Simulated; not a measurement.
# Cu2O6C2H4, PBE: a self-consistent calculation at fixed positions

Program: an electronic-structure code (development build), plane waves with its own PAW datasets. The cell is disordered. It was generated, and needn't be a real material.

## Input

Lengths are in Å, energies in eV and positions fractional. Keys for the starting density, mixing and convergence are left out.

```yaml
crystal:
  lattice:
    - [5.104434, 0.014825, 0.767848]
    - [0.997386, 5.914955, 0.336273]
    - [-0.619674, -0.181189, 5.075779]
  atoms:
    - { symbol: Cu, position: [0.790326, 0.504328, 0.000664] }
    - { symbol: Cu, position: [0.680625, 0.220862, 0.5078] }
    - { symbol: O, position: [0.132667, 0.563717, 0.516806] }
    - { symbol: O, position: [0.235668, 0.255592, 0.810694] }
    - { symbol: O, position: [0.572297, 0.112106, 0.023476] }
    - { symbol: O, position: [0.296269, 0.680141, 0.154696] }
    - { symbol: O, position: [0.899958, 0.826204, 0.304179] }
    - { symbol: O, position: [0.923799, 0.902624, 0.881006] }
    - { symbol: C, position: [0.496248, 0.820785, 0.47571] }
    - { symbol: C, position: [0.144835, 0.074376, 0.174361] }
    - { symbol: H, position: [0.368978, 0.884521, 0.901727] }
    - { symbol: H, position: [0.325501, 0.599428, 0.806532] }
    - { symbol: H, position: [0.123831, 0.899906, 0.549094] }
    - { symbol: H, position: [0.206331, 0.399633, 0.210929] }
kpoints:
  mp_grid: { grid: [4, 3, 4], shift: [0.0, 0.5, 0.0] }
magnetization:
  spin_polarized: false
scf:
  occupations: { method: fermi_dirac }
  lower_state_search: "off"
hamiltonian:
  pseudopotentials: { kind: paw }
  xc: pbe
basis:
  ecutwfc: 420
```

## Result

- Free energy: -17179.0107 eV per cell, -1227.0722 eV per atom (its zero depends on the PAW datasets)
- Energy extrapolated to zero smearing: -17178.8688 eV per cell
- Valence electrons: 86
- k-points at the start of the run: 26
- Spin: not polarised

Electrons near each atom are the smooth valence density's integral over a sphere (radii in Å: Cu 1.40, O 0.95, C 1.06, H 0.66). The spheres may overlap, only waves up to 11 Å⁻¹ are summed, and the values aren't ionic charges.

| Atom | Electrons |
|---|---|
| Cu 1 | 17.76 |
| Cu 2 | 17.74 |
| O 3 | 5.21 |
| O 4 | 5.22 |
| O 5 | 5.20 |
| O 6 | 5.26 |
| O 7 | 5.22 |
| O 8 | 5.21 |
| C 9 | 2.89 |
| C 10 | 2.88 |
| H 11 | 0.38 |
| H 12 | 0.38 |
| H 13 | 0.39 |
| H 14 | 0.38 |

Long-wave Fourier components of the smooth valence density, as its integral over the cell times exp(-iG·r), in electrons:

| h k l | d, Å | Re | Im |
|---|---|---|---|
| 0 1 0 | 5.915 | -6.23 | -8.02 |
| 0 0 1 | 5.115 | 5.84 | -2.85 |
| 1 0 0 | 5.080 | 2.62 | 20.3 |
| 1 1 0 | 4.239 | 6.62 | 7.93 |
| 0 1 -1 | 3.877 | -18.8 | 9.79 |
| 0 1 1 | 3.861 | -1.33 | 8.92 |
| 1 0 1 | 3.656 | 7.05 | 1.78 |
| 1 -1 0 | 3.558 | -16.4 | -15.4 |
| 1 0 -1 | 3.555 | 6.05 | 1.82 |
| 1 1 1 | 3.297 | -13.3 | -25.1 |
| 1 1 -1 | 3.232 | -13.3 | -16.2 |
| 0 2 0 | 2.957 | -2.96 | -7.83 |
| 1 -1 1 | 2.952 | 13.2 | -9.22 |
| 1 -1 -1 | 2.891 | 13.2 | -15.9 |

This state isn't known to be the ground state.
